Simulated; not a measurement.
# Ga6Tl2H6, a composed functional: a self-consistent calculation at fixed positions

Program: an electronic-structure code (development build), plane waves with its own PAW datasets. The cell is a known structure type with other elements put in, at an estimated volume, with no exact symmetry. It was generated, and needn't be a real material.

## Input

Lengths are in Å, energies in eV and positions fractional. Keys for the starting density, mixing and convergence are left out.

```yaml
crystal:
  lattice:
    - [-0.04236406, 4.85221056, 4.90112456]
    - [4.81454292, 0.01218966, 4.84657084]
    - [4.82006235, 4.80317627, 0.00667023]
  atoms:
    - { symbol: Ga, position: [0.865166, 0.130449, 0.142745] }
    - { symbol: Ga, position: [0.17284, 0.876091, 0.110498] }
    - { symbol: Ga, position: [0.147774, 0.857388, 0.863735] }
    - { symbol: Ga, position: [0.849309, 0.139093, 0.867737] }
    - { symbol: Ga, position: [0.149376, 0.165149, 0.858156] }
    - { symbol: Ga, position: [0.879807, 0.874741, 0.141269] }
    - { symbol: Tl, position: [0.251561, 0.236445, 0.261633] }
    - { symbol: Tl, position: [0.758084, 0.76387, 0.710798] }
    - { symbol: H, position: [0.742793, 0.251085, 0.260089] }
    - { symbol: H, position: [0.275813, 0.715498, 0.266361] }
    - { symbol: H, position: [0.266537, 0.746015, 0.721989] }
    - { symbol: H, position: [0.761945, 0.263559, 0.715007] }
    - { symbol: H, position: [0.270402, 0.266387, 0.73693] }
    - { symbol: H, position: [0.726865, 0.739792, 0.267565] }
kpoints:
  mp_grid: { grid: [3, 3, 3], shift: [0.5, 0.5, 0.0] }
magnetization:
  spin_polarized: false
scf:
  occupations: { method: fermi_dirac }
  lower_state_search: "off"
hamiltonian:
  pseudopotentials: { kind: paw }
  xc: { exchange: { slater: 0.83, rpbe: 0.17 }, correlation: pbe }
basis:
  ecutwfc: 420
```

## Result

- Free energy: -44446.3923 eV per cell, -3174.7423 eV per atom (its zero depends on the PAW datasets)
- Energy extrapolated to zero smearing: -44446.3921 eV per cell
- Valence electrons: 110
- k-points at the start of the run: 14
- Spin: not polarised

Electrons near each atom are the smooth valence density's integral over a sphere (radii in Å: Ga 1.40, Tl 1.40, H 0.66). The spheres may overlap, only waves up to 11 Å⁻¹ are summed, and the values aren't ionic charges.

| Atom | Electrons |
|---|---|
| Ga 1 | 15.73 |
| Ga 2 | 15.17 |
| Ga 3 | 14.84 |
| Ga 4 | 14.78 |
| Ga 5 | 14.57 |
| Ga 6 | 15.76 |
| Tl 7 | 11.10 |
| Tl 8 | 11.10 |
| H 9 | 0.99 |
| H 10 | 0.84 |
| H 11 | 0.88 |
| H 12 | 0.95 |
| H 13 | 1.09 |
| H 14 | 0.72 |

Long-wave Fourier components of the smooth valence density, as its integral over the cell times exp(-iG·r), in electrons:

| h k l | d, Å | Re | Im |
|---|---|---|---|
| 1 0 0 | 5.649 | 41.9 | -2.84 |
| 1 1 1 | 5.583 | 43.8 | -4.11 |
| 0 0 1 | 5.573 | 41.8 | 0.54 |
| 0 1 0 | 5.565 | 45.9 | -1.94 |
| 1 1 0 | 4.870 | 22.2 | -1.22 |
| 0 1 1 | 4.838 | 22.9 | -3.96 |
| 1 0 1 | 4.821 | 22.2 | -4.29 |
| 1 0 -1 | 3.449 | 25.7 | -4.20 |
| 2 1 1 | 3.448 | 23.6 | 1.12 |
| 1 -1 0 | 3.428 | 25.1 | 0.94 |
| 1 2 1 | 3.416 | 27.0 | 0.41 |
| 0 1 -1 | 3.405 | 28.3 | 0.39 |
| 1 1 2 | 3.402 | 26.9 | -2.21 |
| 2 1 0 | 2.953 | 1.22 | 3.19 |

This state isn't known to be the ground state.
